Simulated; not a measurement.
# AmO2, PBE +U: a self-consistent calculation at fixed positions

Program: an electronic-structure code (development build), plane waves with its own PAW datasets. The cell is a known structure type with other elements put in, at an estimated volume. It was generated, and needn't be a real material.

## Input

Lengths are in Å, energies in eV and positions fractional. Keys for the starting density, mixing and convergence are left out.

```yaml
crystal:
  lattice:
    - [0.0, 2.73975088, 2.73975088]
    - [2.73975088, 0.0, 2.73975088]
    - [2.73975088, 2.73975088, 0.0]
  atoms:
    - { symbol: Am, position: [0.0, 0.0, 0.0], spin: 5.0 }
    - { symbol: O, position: [0.25, 0.25, 0.25] }
    - { symbol: O, position: [0.75, 0.75, 0.75] }
kpoints:
  mp_grid: { grid: [6, 6, 6], shift: [0.0, 0.0, 0.0] }
magnetization:
  spin_polarized: true
scf:
  occupations: { method: fermi_dirac, width: 0.0132 }
hamiltonian:
  pseudopotentials: { kind: paw }
  xc: pbe
  hubbard:
    projectors: all-electron-ortho-atomic
    sites: [{ species: Am, l: f, u_eff: 6.83 }]
basis:
  ecutwfc: 420
```

## Result

- Free energy: -16751.0838 eV per cell, -5583.6946 eV per atom (its zero depends on the PAW datasets)
- Energy extrapolated to zero smearing: -16751.0833 eV per cell
- Valence electrons: 29
- k-points at the start of the run: 16
- Spin: collinear
- Total spin moment of the cell: about 5.0 μB

Electrons near each atom are the smooth valence density's integral over a sphere (radii in Å: Am 1.40, O 0.95). The spheres may overlap, only waves up to 11 Å⁻¹ are summed, and the values aren't ionic charges. The spin moments are the program's own, from other spheres that don't overlap.

| Atom | Electrons | Spin moment, μB |
|---|---|---|
| Am 1 | 14.38 | 5.29 |
| O 2 | 5.64 | -0.42 |
| O 3 | 5.64 | -0.42 |

Eigenvalues of the Hubbard occupation matrices (spin up; spin down):

- Am 1 5f: 0.11 0.95 0.95 0.95 0.99 0.99 0.99; 0.01 0.01 0.01 0.01 0.01 0.01 0.05

Long-wave Fourier components of the smooth valence density, as the integral over the cell of the density times exp(-iG·r), in electrons:

| h k l | d, Å | Re | Im |
|---|---|---|---|
| 0 0 1 | 3.164 | 9.12 | 0.00 |
| 0 1 0 | 3.164 | 9.12 | 0.00 |
| 1 0 0 | 3.164 | 9.12 | 0.00 |
| 1 1 1 | 3.164 | 9.12 | 0.00 |
| 0 1 1 | 2.740 | -0.75 | 0.00 |
| 1 0 1 | 2.740 | -0.75 | 0.00 |
| 1 1 0 | 2.740 | -0.75 | 0.00 |
| 0 1 -1 | 1.937 | 10.0 | 0.00 |
| 1 0 -1 | 1.937 | 10.0 | 0.00 |
| 1 1 2 | 1.937 | 10.0 | 0.00 |
| 1 -1 0 | 1.937 | 10.0 | 0.00 |
| 1 2 1 | 1.937 | 10.0 | 0.00 |
| 2 1 1 | 1.937 | 10.0 | 0.00 |
| 0 1 2 | 1.652 | 2.86 | 0.00 |

This state isn't known to be the ground state. An open f shell has many self-consistent states, and a run often ends in a higher one.
